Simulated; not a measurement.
# S8TlTa5, r2SCAN: a self-consistent calculation at fixed positions

Program: an electronic-structure code (development build), plane waves with its own PAW datasets. The cell is a known structure type with other elements put in, at an estimated volume. It was generated, and needn't be a real material.

## Input

Lengths are in Å, energies in eV and positions fractional. Keys for the starting density, mixing and convergence are left out.

```yaml
crystal:
  lattice:
    - [0.0, 3.416698, 0.0]
    - [9.03857, -1.708349, 0.0]
    - [2.124211, 0.0, -8.557893]
  atoms:
    - { symbol: S, position: [0.2955, 0.519, 0.6589] }
    - { symbol: S, position: [0.7765, 0.481, 0.3411] }
    - { symbol: Tl, position: [0.0, 0.0, 0.0] }
    - { symbol: Ta, position: [0.555, 0.0, 0.5] }
    - { symbol: Ta, position: [0.1947, 0.3014, 0.5088] }
    - { symbol: Ta, position: [0.8933, 0.6986, 0.4912] }
    - { symbol: S, position: [0.6219, 0.1698, 0.6832] }
    - { symbol: S, position: [0.4521, 0.8302, 0.3168] }
    - { symbol: S, position: [0.7024, 0.3228, 0.9987] }
    - { symbol: S, position: [0.3796, 0.6772, 0.0013] }
    - { symbol: Ta, position: [0.8296, 0.5812, 0.8538] }
    - { symbol: Ta, position: [0.2484, 0.4188, 0.1462] }
    - { symbol: S, position: [0.9471, 0.8522, 0.6756] }
    - { symbol: S, position: [0.0949, 0.1478, 0.3244] }
kpoints:
  mp_grid: { grid: [5, 2, 2], shift: [0.0, 0.0, 0.0] }
magnetization:
  spin_polarized: false
scf:
  occupations: { method: fermi_dirac, width: 0.1011 }
  lower_state_search: "off"
hamiltonian:
  pseudopotentials: { kind: paw }
  xc: r2scan
basis:
  ecutwfc: 500
```

## Result

- Free energy: -68441.4294 eV per cell, -4888.6735 eV per atom (its zero depends on the PAW datasets)
- Energy extrapolated to zero smearing: -68441.3087 eV per cell
- Valence electrons: 126
- k-points at the start of the run: 12
- Spin: not polarised

Electrons near each atom are the smooth valence density's integral over a sphere (radii in Å: S 1.32, Tl 1.40, Ta 1.40). The spheres may overlap, only waves up to 11 Å⁻¹ are summed, and the values aren't ionic charges.

| Atom | Electrons |
|---|---|
| S 1 | 5.62 |
| S 2 | 5.62 |
| Tl 3 | 11.15 |
| Ta 4 | 11.42 |
| Ta 5 | 11.37 |
| Ta 6 | 11.37 |
| S 7 | 5.59 |
| S 8 | 5.59 |
| S 9 | 5.61 |
| S 10 | 5.61 |
| Ta 11 | 11.38 |
| Ta 12 | 11.38 |
| S 13 | 5.69 |
| S 14 | 5.69 |

Long-wave Fourier components of the smooth valence density, as its integral over the cell times exp(-iG·r), in electrons:

| h k l | d, Å | Re | Im |
|---|---|---|---|
| 0 1 0 | 8.772 | -8.25 | 0.00 |
| 0 0 1 | 8.558 | -13.4 | 0.00 |
| 0 1 1 | 7.031 | -16.2 | 0.00 |
| 0 1 -1 | 5.499 | -0.97 | 0.00 |
| 0 2 0 | 4.386 | 9.59 | 0.00 |
| 0 2 1 | 4.352 | 26.7 | 0.00 |
| 0 0 2 | 4.279 | 26.0 | 0.00 |
| 0 1 2 | 4.273 | 1.48 | 0.00 |
| 0 2 -1 | 3.570 | 1.72 | 0.00 |
| 0 1 -2 | 3.526 | 17.8 | 0.00 |
| 0 2 2 | 3.515 | 11.2 | 0.00 |
| 1 0 0 | 3.354 | 9.36 | 0.70 |
| 1 -1 0 | 3.354 | 9.36 | 0.69 |
| 1 0 1 | 3.172 | -5.04 | 2.17 |

This state isn't known to be the ground state.
